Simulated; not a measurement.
# Y4Cu4S8, PBEsol: a self-consistent calculation at fixed positions

Program: an electronic-structure code (development build), plane waves with its own PAW datasets. The cell is a known structure type with other elements put in, at an estimated volume. It was generated, and needn't be a real material.

## Input

Lengths are in Å, energies in eV and positions fractional. Keys for the starting density, mixing and convergence are left out.

```yaml
crystal:
  lattice:
    - [6.569151, 0.0, 0.0]
    - [0.0, 7.238068, 0.0]
    - [-1.03911, 0.0, 6.801704]
  atoms:
    - { symbol: "Y", position: [0.80755, 0.05263, 0.19761] }
    - { symbol: "Y", position: [0.19245, 0.55263, 0.30239] }
    - { symbol: "Y", position: [0.19245, 0.94737, 0.80239] }
    - { symbol: "Y", position: [0.80755, 0.44737, 0.69761] }
    - { symbol: Cu, position: [0.4135, 0.1558, 0.4372] }
    - { symbol: Cu, position: [0.5865, 0.6558, 0.0628] }
    - { symbol: Cu, position: [0.5865, 0.8442, 0.5628] }
    - { symbol: Cu, position: [0.4135, 0.3442, 0.9372] }
    - { symbol: S, position: [0.4116, 0.6161, 0.7196] }
    - { symbol: S, position: [0.5884, 0.1161, 0.7804] }
    - { symbol: S, position: [0.5884, 0.3839, 0.2804] }
    - { symbol: S, position: [0.4116, 0.8839, 0.2196] }
    - { symbol: S, position: [0.0832, 0.2279, 0.5008] }
    - { symbol: S, position: [0.9168, 0.7279, 0.9992] }
    - { symbol: S, position: [0.9168, 0.7721, 0.4992] }
    - { symbol: S, position: [0.0832, 0.2721, 0.0008] }
kpoints:
  mp_grid: { grid: [3, 3, 3], shift: [0.0, 0.5, 0.5] }
magnetization:
  spin_polarized: false
scf:
  occupations: { method: fermi_dirac }
  lower_state_search: "off"
hamiltonian:
  pseudopotentials: { kind: paw }
  xc: pbesol
basis:
  ecutwfc: 420
```

## Result

- Free energy: -48636.5435 eV per cell, -3039.7840 eV per atom (its zero depends on the PAW datasets)
- Energy extrapolated to zero smearing: -48636.5433 eV per cell
- Valence electrons: 168
- k-points at the start of the run: 10
- Spin: not polarised

Electrons near each atom are the smooth valence density's integral over a sphere (radii in Å: Y 1.40, Cu 1.40, S 1.32). The spheres may overlap, only waves up to 11 Å⁻¹ are summed, and the values aren't ionic charges.

| Atom | Electrons |
|---|---|
| Y 1 | 8.70 |
| Y 2 | 8.70 |
| Y 3 | 8.70 |
| Y 4 | 8.70 |
| Cu 5 | 18.58 |
| Cu 6 | 18.58 |
| Cu 7 | 18.58 |
| Cu 8 | 18.58 |
| S 9 | 5.37 |
| S 10 | 5.37 |
| S 11 | 5.37 |
| S 12 | 5.37 |
| S 13 | 5.37 |
| S 14 | 5.37 |
| S 15 | 5.37 |
| S 16 | 5.37 |

Long-wave Fourier components of the smooth valence density, as its integral over the cell times exp(-iG·r), in electrons:

| h k l | d, Å | Re | Im |
|---|---|---|---|
| 1 0 0 | 6.494 | -47.8 | 0.00 |
| 0 1 1 | 4.957 | -25.4 | 0.00 |
| 0 1 -1 | 4.957 | -25.4 | 0.00 |
| 1 1 0 | 4.834 | -22.3 | 0.00 |
| 1 -1 0 | 4.834 | 22.3 | 0.00 |
| 1 1 -1 | 4.167 | 17.9 | 0.00 |
| 1 -1 -1 | 4.167 | 17.9 | 0.00 |
| 1 1 1 | 3.746 | 36.3 | 0.00 |
| 1 -1 1 | 3.746 | 36.3 | 0.00 |
| 0 2 0 | 3.619 | -15.8 | 0.00 |
| 0 0 2 | 3.401 | 25.4 | 0.00 |
| 2 0 0 | 3.247 | 22.4 | 0.00 |
| 1 0 -2 | 3.219 | -55.1 | 0.00 |
| 0 2 1 | 3.195 | -22.8 | 0.00 |

This state isn't known to be the ground state.
